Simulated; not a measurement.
# Mg4Bi4Ca2Co, LDA: a self-consistent calculation at fixed positions

Program: an electronic-structure code (development build), plane waves with its own PAW datasets. The cell is a crystal's, with a point defect. It was generated, and needn't be a real material.

## Input

Lengths are in Å, energies in eV and positions fractional. Keys for the starting density, mixing and convergence are left out.

```yaml
crystal:
  lattice:
    - [7.051626, 4.167556, -0.124022]
    - [-2.416163, 4.281214, -0.047246]
    - [-0.06233, -0.124565, 7.892923]
  atoms:
    - { symbol: Mg, position: [0.188924, 0.493209, 0.642729] }
    - { symbol: Mg, position: [0.677048, 0.011374, 0.628609] }
    - { symbol: Mg, position: [0.335117, 0.994352, 0.351417] }
    - { symbol: Mg, position: [0.844166, 0.490737, 0.356964] }
    - { symbol: Bi, position: [0.158671, 0.569868, 0.253455] }
    - { symbol: Bi, position: [0.667297, 0.000148, 0.24449] }
    - { symbol: Bi, position: [0.347968, 0.018797, 0.752646] }
    - { symbol: Bi, position: [0.827122, 0.492289, 0.755608] }
    - { symbol: Ca, position: [0.988116, 0.996069, 0.008949] }
    - { symbol: Ca, position: [0.502333, 0.474521, 0.000449] }
    - { symbol: Co, position: [0.030045, 0.939695, 0.544248] }
kpoints:
  mp_grid: { grid: [3, 4, 3], shift: [0.5, 0.5, 0.5] }
magnetization:
  spin_polarized: false
scf:
  occupations: { method: fermi_dirac }
  lower_state_search: "off"
hamiltonian:
  pseudopotentials: { kind: paw }
  xc: lda
basis:
  ecutwfc: 420
```

## Result

- Free energy: -64560.3566 eV per cell, -5869.1233 eV per atom (its zero depends on the PAW datasets)
- Energy extrapolated to zero smearing: -64560.2354 eV per cell
- Valence electrons: 137
- k-points at the start of the run: 18
- Spin: not polarised

Electrons near each atom are the smooth valence density's integral over a sphere (radii in Å: Mg 1.40, Bi 1.40, Ca 1.40, Co 1.39). The spheres may overlap, only waves up to 11 Å⁻¹ are summed, and the values aren't ionic charges.

| Atom | Electrons |
|---|---|
| Mg 1 | 8.92 |
| Mg 2 | 8.90 |
| Mg 3 | 8.91 |
| Mg 4 | 8.87 |
| Bi 5 | 13.05 |
| Bi 6 | 13.02 |
| Bi 7 | 13.01 |
| Bi 8 | 12.97 |
| Ca 9 | 8.36 |
| Ca 10 | 8.36 |
| Co 11 | 16.19 |

Long-wave Fourier components of the smooth valence density, as its integral over the cell times exp(-iG·r), in electrons:

| h k l | d, Å | Re | Im |
|---|---|---|---|
| 1 0 0 | 8.187 | 14.9 | -1.51 |
| 0 0 1 | 7.889 | -20.5 | 3.18 |
| 1 0 -1 | 5.767 | -15.4 | 2.64 |
| 1 0 1 | 5.599 | -14.1 | 5.28 |
| 0 1 0 | 4.914 | 15.2 | 6.43 |
| 1 1 0 | 4.250 | -4.52 | 7.58 |
| 0 1 -1 | 4.207 | -18.2 | -7.09 |
| 1 -1 0 | 4.178 | -14.6 | -11.0 |
| 0 1 1 | 4.136 | -7.40 | -3.90 |
| 2 0 0 | 4.093 | -9.28 | -2.10 |
| 0 0 2 | 3.945 | -21.3 | -7.87 |
| 1 1 -1 | 3.792 | -4.41 | -2.73 |
| 1 -1 1 | 3.693 | 22.9 | 13.2 |
| 1 1 1 | 3.693 | 20.0 | -2.11 |

This state isn't known to be the ground state.
